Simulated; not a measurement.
# PtK2Br6, PBEsol: a self-consistent calculation at fixed positions

Program: an electronic-structure code (development build), plane waves with its own PAW datasets. The cell matches entry 5910135 of the Crystallography Open Database, at 0.995 times its volume per atom.

## Input

Lengths are in Å, energies in eV and positions fractional. Keys for the starting density, mixing and convergence are left out.

```yaml
crystal:
  lattice:
    - [0.0, 5.165572, 5.165572]
    - [5.165572, 0.0, 5.165572]
    - [5.165572, 5.165572, 0.0]
  atoms:
    - { symbol: Pt, position: [0.0, 0.0, 0.0] }
    - { symbol: K, position: [0.25, 0.25, 0.25] }
    - { symbol: K, position: [0.75, 0.75, 0.75] }
    - { symbol: Br, position: [0.76, 0.24, 0.24] }
    - { symbol: Br, position: [0.24, 0.76, 0.24] }
    - { symbol: Br, position: [0.24, 0.76, 0.76] }
    - { symbol: Br, position: [0.76, 0.24, 0.76] }
    - { symbol: Br, position: [0.24, 0.24, 0.76] }
    - { symbol: Br, position: [0.76, 0.76, 0.24] }
kpoints:
  mp_grid: { grid: [3, 3, 3], shift: [0.0, 0.0, 0.0] }
magnetization:
  spin_polarized: false
scf:
  occupations: { method: fermi_dirac }
  lower_state_search: "off"
hamiltonian:
  pseudopotentials: { kind: paw }
  xc: pbesol
basis:
  ecutwfc: 420
```

## Result

- Free energy: -31843.6470 eV per cell, -3538.1830 eV per atom (its zero depends on the PAW datasets)
- Energy extrapolated to zero smearing: -31843.6462 eV per cell
- Valence electrons: 78
- k-points at the start of the run: 4
- Spin: not polarised

Electrons near each atom are the smooth valence density's integral over a sphere (radii in Å: Pt 1.40, K 1.40, Br 1.40). The spheres may overlap, only waves up to 11 Å⁻¹ are summed, and the values aren't ionic charges.

| Atom | Electrons |
|---|---|
| Pt 1 | 17.05 |
| K 2 | 7.78 |
| K 3 | 7.78 |
| Br 4 | 6.07 |
| Br 5 | 6.07 |
| Br 6 | 6.07 |
| Br 7 | 6.07 |
| Br 8 | 6.07 |
| Br 9 | 6.07 |

Long-wave Fourier components of the smooth valence density, as its integral over the cell times exp(-iG·r), in electrons:

| h k l | d, Å | Re | Im |
|---|---|---|---|
| 0 0 1 | 5.965 | 17.7 | 0.00 |
| 0 1 0 | 5.965 | 17.7 | 0.00 |
| 1 0 0 | 5.965 | 17.7 | 0.00 |
| 1 1 1 | 5.965 | 17.7 | 0.00 |
| 0 1 1 | 5.166 | 11.2 | 0.00 |
| 1 0 1 | 5.166 | 11.2 | 0.00 |
| 1 1 0 | 5.166 | 11.2 | 0.00 |
| 0 1 -1 | 3.653 | 16.4 | 0.00 |
| 1 0 -1 | 3.653 | 16.4 | 0.00 |
| 1 1 2 | 3.653 | 16.4 | 0.00 |
| 1 2 1 | 3.653 | 16.4 | 0.00 |
| 1 -1 0 | 3.653 | 16.4 | 0.00 |
| 2 1 1 | 3.653 | 16.4 | 0.00 |
| 0 1 2 | 3.115 | 10.7 | 0.00 |

This state isn't known to be the ground state.
